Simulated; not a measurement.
# O8Cd2Na2Au2, r2SCAN: a self-consistent calculation at fixed positions

Program: an electronic-structure code (development build), plane waves with its own PAW datasets. The cell is a known structure type with other elements put in, at an estimated volume. It was generated, and needn't be a real material.

## Input

Lengths are in Å, energies in eV and positions fractional. Keys for the starting density, mixing and convergence are left out.

```yaml
crystal:
  lattice:
    - [2.934278, 4.625999, 0.0]
    - [2.934278, -4.625999, 0.0]
    - [0.0, 0.0, -7.087284]
  atoms:
    - { symbol: O, position: [0.73, 0.83, 0.75] }
    - { symbol: O, position: [0.27, 0.17, 0.25] }
    - { symbol: O, position: [0.83, 0.73, 0.25] }
    - { symbol: O, position: [0.17, 0.27, 0.75] }
    - { symbol: Cd, position: [0.2, 0.8, 0.75] }
    - { symbol: Cd, position: [0.8, 0.2, 0.25] }
    - { symbol: Na, position: [0.5, 0.5, 0.0] }
    - { symbol: Na, position: [0.5, 0.5, 0.5] }
    - { symbol: Au, position: [0.85, 0.15, 0.75] }
    - { symbol: Au, position: [0.15, 0.85, 0.25] }
    - { symbol: O, position: [0.25, 0.75, 0.43] }
    - { symbol: O, position: [0.75, 0.25, 0.93] }
    - { symbol: O, position: [0.75, 0.25, 0.57] }
    - { symbol: O, position: [0.25, 0.75, 0.07] }
kpoints:
  mp_grid: { grid: [4, 4, 3], shift: [0.0, 0.0, 0.0] }
magnetization:
  spin_polarized: false
scf:
  occupations: { method: fermi_dirac }
  lower_state_search: "off"
hamiltonian:
  pseudopotentials: { kind: paw }
  xc: r2scan
basis:
  ecutwfc: 500
```

## Result

- Free energy: -50347.4110 eV per cell, -3596.2436 eV per atom (its zero depends on the PAW datasets)
- Energy extrapolated to zero smearing: -50347.3264 eV per cell
- Valence electrons: 144
- k-points at the start of the run: 14
- Spin: not polarised

Electrons near each atom are the smooth valence density's integral over a sphere (radii in Å: O 0.95, Cd 1.40, Na 1.40, Au 1.40). The spheres may overlap, only waves up to 11 Å⁻¹ are summed, and the values aren't ionic charges.

| Atom | Electrons |
|---|---|
| O 1 | 6.08 |
| O 2 | 6.08 |
| O 3 | 6.08 |
| O 4 | 6.08 |
| Cd 5 | 18.66 |
| Cd 6 | 18.66 |
| Na 7 | 8.36 |
| Na 8 | 8.36 |
| Au 9 | 22.23 |
| Au 10 | 22.23 |
| O 11 | 6.12 |
| O 12 | 6.12 |
| O 13 | 6.12 |
| O 14 | 6.12 |

Long-wave Fourier components of the smooth valence density, as its integral over the cell times exp(-iG·r), in electrons:

| h k l | d, Å | Re | Im |
|---|---|---|---|
| 0 1 0 | 4.956 | 16.6 | 0.00 |
| 1 0 0 | 4.956 | 16.6 | 0.00 |
| 1 -1 0 | 4.626 | -24.8 | 0.00 |
| 0 1 1 | 4.061 | 2.36 | 0.00 |
| 0 1 -1 | 4.061 | -2.36 | 0.00 |
| 1 0 1 | 4.061 | -2.36 | 0.00 |
| 1 0 -1 | 4.061 | 2.36 | 0.00 |
| 1 -1 1 | 3.874 | -19.4 | 0.00 |
| 1 -1 -1 | 3.874 | 19.4 | 0.00 |
| 0 0 2 | 3.544 | -48.1 | 0.00 |
| 1 1 0 | 2.934 | 63.0 | 0.00 |
| 0 1 2 | 2.882 | -37.3 | 0.00 |
| 0 1 -2 | 2.882 | -37.3 | 0.00 |
| 1 0 2 | 2.882 | -37.3 | 0.00 |

This state isn't known to be the ground state.
